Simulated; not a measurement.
# Br4Zn8N4, RPBE: a self-consistent calculation at fixed positions

Program: an electronic-structure code (development build), plane waves with its own PAW datasets. The cell is a known structure type with other elements put in, at an estimated volume, with no exact symmetry. It was generated, and needn't be a real material.

## Input

Lengths are in Å, energies in eV and positions fractional. Keys for the starting density, mixing and convergence are left out.

```yaml
crystal:
  lattice:
    - [6.20573895, 0.1591857, 0.15837133]
    - [0.19572091, 7.67394075, 0.14704335]
    - [0.15511287, 0.11713424, 5.92961835]
  atoms:
    - { symbol: Br, position: [0.417823, 0.378983, 0.376261] }
    - { symbol: Br, position: [0.57373, 0.620624, 0.875707] }
    - { symbol: Br, position: [0.077523, 0.878291, 0.873154] }
    - { symbol: Br, position: [0.919763, 0.115852, 0.374222] }
    - { symbol: Zn, position: [0.63384, 0.684545, 0.349849] }
    - { symbol: Zn, position: [0.374567, 0.31787, 0.845427] }
    - { symbol: Zn, position: [0.868607, 0.18174, 0.838947] }
    - { symbol: Zn, position: [0.135421, 0.822514, 0.348943] }
    - { symbol: Zn, position: [0.482338, 0.96818, 0.655755] }
    - { symbol: Zn, position: [0.523152, 0.033458, 0.155623] }
    - { symbol: Zn, position: [0.017473, 0.468846, 0.154426] }
    - { symbol: Zn, position: [0.977316, 0.532985, 0.660467] }
    - { symbol: "N", position: [0.429023, 0.875937, 0.373956] }
    - { symbol: "N", position: [0.566422, 0.12006, 0.870905] }
    - { symbol: "N", position: [0.06813, 0.375845, 0.875768] }
    - { symbol: "N", position: [0.928953, 0.623488, 0.371892] }
kpoints:
  mp_grid: { grid: [3, 3, 3], shift: [0.5, 0.5, 0.5] }
magnetization:
  spin_polarized: false
scf:
  occupations: { method: fermi_dirac, width: 0.0771 }
  lower_state_search: "off"
hamiltonian:
  pseudopotentials: { kind: paw }
  xc: rpbe
basis:
  ecutwfc: 420
```

## Result

- Free energy: -39300.5587 eV per cell, -2456.2849 eV per atom (its zero depends on the PAW datasets)
- Energy extrapolated to zero smearing: -39300.5587 eV per cell
- Valence electrons: 144
- k-points at the start of the run: 14
- Spin: not polarised

Electrons near each atom are the smooth valence density's integral over a sphere (radii in Å: Br 1.40, Zn 1.40, N 1.02). The spheres may overlap, only waves up to 11 Å⁻¹ are summed, and the values aren't ionic charges.

| Atom | Electrons |
|---|---|
| Br 1 | 6.11 |
| Br 2 | 6.11 |
| Br 3 | 6.13 |
| Br 4 | 6.13 |
| Zn 5 | 11.69 |
| Zn 6 | 11.65 |
| Zn 7 | 11.44 |
| Zn 8 | 11.50 |
| Zn 9 | 11.69 |
| Zn 10 | 11.96 |
| Zn 11 | 11.90 |
| Zn 12 | 11.91 |
| N 13 | 5.04 |
| N 14 | 5.05 |
| N 15 | 5.04 |
| N 16 | 5.03 |

Long-wave Fourier components of the smooth valence density, as its integral over the cell times exp(-iG·r), in electrons:

| h k l | d, Å | Re | Im |
|---|---|---|---|
| 0 1 0 | 7.662 | 0.62 | 0.18 |
| 1 0 0 | 6.194 | -0.41 | 0.69 |
| 0 0 1 | 5.921 | -0.48 | 0.79 |
| 1 1 0 | 4.938 | -26.6 | 0.15 |
| 0 1 1 | 4.771 | 21.9 | -24.7 |
| 1 -1 0 | 4.704 | -26.6 | -0.38 |
| 0 1 -1 | 4.603 | -23.4 | -23.9 |
| 1 0 1 | 4.391 | -0.25 | -0.17 |
| 1 0 -1 | 4.176 | 0.44 | 0.00 |
| 1 1 1 | 3.917 | -5.69 | 9.25 |
| 0 2 0 | 3.831 | 11.5 | 0.18 |
| 1 -1 1 | 3.711 | -5.57 | 7.85 |
| 1 1 -1 | 3.679 | 4.89 | 8.49 |
| 1 -1 -1 | 3.656 | 4.45 | 8.42 |

This state isn't known to be the ground state.
